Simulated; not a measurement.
# Co2FGd2, r2SCAN: a self-consistent calculation at fixed positions

Program: an electronic-structure code (development build), plane waves with its own PAW datasets. The cell is a known structure type with other elements put in, at an estimated volume. It was generated, and needn't be a real material.

## Input

Lengths are in Å, energies in eV and positions fractional. Keys for the starting density, mixing and convergence are left out.

```yaml
crystal:
  lattice:
    - [-2.002172, 2.686745, 4.166799]
    - [4.004344, 0.0, 0.0]
    - [2.002172, 2.686745, -4.166799]
  atoms:
    - { symbol: Co, position: [0.7242, 0.5, 0.7242] }
    - { symbol: Co, position: [0.2758, 0.5, 0.2758] }
    - { symbol: F, position: [0.0, 0.0, 0.0] }
    - { symbol: Gd, position: [0.29613, 0.79613, 0.70387] }
    - { symbol: Gd, position: [0.70387, 0.20387, 0.29613] }
kpoints:
  mp_grid: { grid: [4, 5, 4], shift: [0.5, 0.0, 0.5] }
magnetization:
  spin_polarized: false
scf:
  occupations: { method: fermi_dirac, width: 0.015 }
  lower_state_search: standard
hamiltonian:
  pseudopotentials: { kind: paw }
  xc: r2scan
basis:
  ecutwfc: 500
```

## Result

- Free energy: -29746.9775 eV per cell, -5949.3955 eV per atom (its zero depends on the PAW datasets)
- Energy extrapolated to zero smearing: -29746.9721 eV per cell
- Valence electrons: 77
- k-points at the start of the run: 40 (the crystal's symmetry wasn't imposed)
- Spin: not polarised

Electrons near each atom are the smooth valence density's integral over a sphere (radii in Å: Co 1.39, F 0.96, Gd 1.40). The spheres may overlap, only waves up to 11 Å⁻¹ are summed, and the values aren't ionic charges.

| Atom | Electrons |
|---|---|
| Co 1 | 16.57 |
| Co 2 | 16.57 |
| F 3 | 6.63 |
| Gd 4 | 15.95 |
| Gd 5 | 15.95 |

Long-wave Fourier components of the smooth valence density, as its integral over the cell times exp(-iG·r), in electrons:

| h k l | d, Å | Re | Im |
|---|---|---|---|
| 0 0 1 | 4.516 | -6.52 | 0.00 |
| 1 0 0 | 4.516 | -6.52 | 0.00 |
| 1 0 -1 | 4.167 | 13.0 | 0.00 |
| 0 1 0 | 3.609 | -14.7 | 0.00 |
| 1 -1 -1 | 3.609 | -14.7 | 0.00 |
| 0 1 1 | 3.211 | -12.3 | 0.00 |
| 1 -1 0 | 3.211 | -12.3 | 0.00 |
| 1 0 1 | 2.687 | 1.80 | 0.00 |
| 0 1 -1 | 2.543 | 23.9 | 0.00 |
| 1 1 0 | 2.543 | 23.9 | 0.00 |
| 1 -1 -2 | 2.543 | 23.9 | 0.00 |
| 2 -1 -1 | 2.543 | 23.9 | 0.00 |
| 1 0 -2 | 2.468 | 14.4 | 0.00 |
| 2 0 -1 | 2.468 | 14.4 | 0.00 |

This state isn't known to be the ground state.
